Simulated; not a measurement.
# SmH2, a composed functional: a self-consistent calculation at fixed positions

Program: an electronic-structure code (development build), plane waves with its own PAW datasets. The cell matches entry 9009040 of the Crystallography Open Database, at 1.010 times its volume per atom.

## Input

Lengths are in Å, energies in eV and positions fractional. Keys for the starting density, mixing and convergence are left out.

```yaml
crystal:
  lattice:
    - [0.0, 2.697285, 2.697285]
    - [2.697285, 0.0, 2.697285]
    - [2.697285, 2.697285, 0.0]
  atoms:
    - { symbol: Sm, position: [0.0, 0.0, 0.0] }
    - { symbol: H, position: [0.25, 0.25, 0.25] }
    - { symbol: H, position: [0.75, 0.75, 0.75] }
kpoints:
  mp_grid: { grid: [4, 4, 4], shift: [0, 0, 0] }
magnetization:
  spin_polarized: false
scf:
  occupations: { method: fermi_dirac }
hamiltonian:
  pseudopotentials: { kind: paw }
  xc:
    exchange: hjs_pbesol
    correlation: pbesol
    exx: { coeff: 0.3, omega: 0.23 }
basis:
  ecutwfc: 420
```

## Result

The hybrid ran on the mesh above. Its free energy and density were then corrected to a 6×6×6 mesh, by adding the change that a PBEsol run showed between the two meshes.

- Free energy: -8206.0599 eV per cell, -2735.3533 eV per atom (its zero depends on the PAW datasets)
- Valence electrons: 18
- Spin: not polarised

Electrons near each atom are the smooth valence density's integral over a sphere (radii in Å: Sm 1.40, H 0.66). The spheres may overlap, only waves up to 11 Å⁻¹ are summed, and the values aren't ionic charges.

| Atom | Electrons |
|---|---|
| Sm 1 | 13.78 |
| H 2 | 0.69 |
| H 3 | 0.69 |

Long-wave Fourier components of the smooth valence density, as its integral over the cell times exp(-iG·r), in electrons:

| h k l | d, Å | Re | Im |
|---|---|---|---|
| 0 1 0 | 3.115 | 9.13 | 0.00 |
| 1 0 0 | 3.115 | 9.13 | 0.00 |
| 0 0 1 | 3.115 | 9.13 | 0.00 |
| 1 1 1 | 3.115 | 9.13 | 0.00 |
| 0 1 1 | 2.697 | 6.35 | 0.00 |
| 1 0 1 | 2.697 | 6.36 | 0.00 |
| 1 1 0 | 2.697 | 6.36 | 0.00 |
| 0 1 -1 | 1.907 | 5.69 | 0.00 |
| 1 0 -1 | 1.907 | 5.68 | 0.00 |
| 1 1 2 | 1.907 | 5.68 | 0.00 |
| 1 2 1 | 1.907 | 5.68 | 0.00 |
| 1 -1 0 | 1.907 | 5.68 | 0.00 |
| 2 1 1 | 1.907 | 5.69 | 0.00 |
| 2 2 1 | 1.627 | 3.32 | 0.00 |

This state isn't known to be the ground state.
